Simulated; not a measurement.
# Y3Au3Mg3, r2SCAN: a self-consistent calculation at fixed positions

Program: an electronic-structure code (development build), plane waves with its own PAW datasets. The cell is a known structure type with other elements put in, at an estimated volume. It was generated, and needn't be a real material.

## Input

Lengths are in Å, energies in eV and positions fractional. Keys for the starting density, mixing and convergence are left out.

```yaml
crystal:
  lattice:
    - [3.848506, 6.665807, 0.0]
    - [-3.848506, 6.665807, 0.0]
    - [0.0, 0.0, 4.157451]
  atoms:
    - { symbol: "Y", position: [0.595, 0.405, 0.5] }
    - { symbol: "Y", position: [0.405, 0.0, 0.5] }
    - { symbol: "Y", position: [0.0, 0.595, 0.5] }
    - { symbol: Au, position: [0.3333, 0.3334, 0.0] }
    - { symbol: Au, position: [0.6667, 0.6666, 0.0] }
    - { symbol: Au, position: [0.0, 0.0, 0.5] }
    - { symbol: Mg, position: [0.25, 0.75, 0.0] }
    - { symbol: Mg, position: [0.75, 0.0, 0.0] }
    - { symbol: Mg, position: [0.0, 0.25, 0.0] }
kpoints:
  mp_grid: { grid: [3, 3, 4], shift: [0.0, 0.0, 0.0] }
magnetization:
  spin_polarized: false
scf:
  occupations: { method: fermi_dirac, width: 0.084 }
  lower_state_search: "off"
hamiltonian:
  pseudopotentials: { kind: paw }
  xc: r2scan
basis:
  ecutwfc: 500
```

## Result

- Free energy: -56855.6771 eV per cell, -6317.2975 eV per atom (its zero depends on the PAW datasets)
- Energy extrapolated to zero smearing: -56855.6173 eV per cell
- Valence electrons: 120
- k-points at the start of the run: 12
- Spin: not polarised

Electrons near each atom are the smooth valence density's integral over a sphere (radii in Å: Y 1.40, Au 1.40, Mg 1.40). The spheres may overlap, only waves up to 11 Å⁻¹ are summed, and the values aren't ionic charges.

| Atom | Electrons |
|---|---|
| Y 1 | 8.72 |
| Y 2 | 8.72 |
| Y 3 | 8.72 |
| Au 4 | 17.91 |
| Au 5 | 17.91 |
| Au 6 | 17.94 |
| Mg 7 | 8.97 |
| Mg 8 | 8.97 |
| Mg 9 | 8.97 |

Long-wave Fourier components of the smooth valence density, as its integral over the cell times exp(-iG·r), in electrons:

| h k l | d, Å | Re | Im |
|---|---|---|---|
| 0 1 0 | 6.666 | 3.14 | 0.00 |
| 1 0 0 | 6.666 | 3.16 | 0.00 |
| 1 1 0 | 6.666 | 3.16 | 0.00 |
| 0 0 1 | 4.157 | 17.8 | 0.00 |
| 1 2 0 | 3.849 | 25.8 | 2.16 |
| 1 -1 0 | 3.849 | 25.8 | 2.16 |
| 2 1 0 | 3.849 | 25.8 | -2.16 |
| 0 1 1 | 3.528 | -15.1 | 0.00 |
| 0 1 -1 | 3.528 | -15.1 | 0.00 |
| 1 0 1 | 3.528 | -15.1 | 0.00 |
| 1 0 -1 | 3.528 | -15.1 | 0.00 |
| 1 1 1 | 3.528 | -15.1 | 0.00 |
| 1 1 -1 | 3.528 | -15.1 | 0.00 |
| 0 2 0 | 3.333 | 2.63 | 0.00 |

This state isn't known to be the ground state.
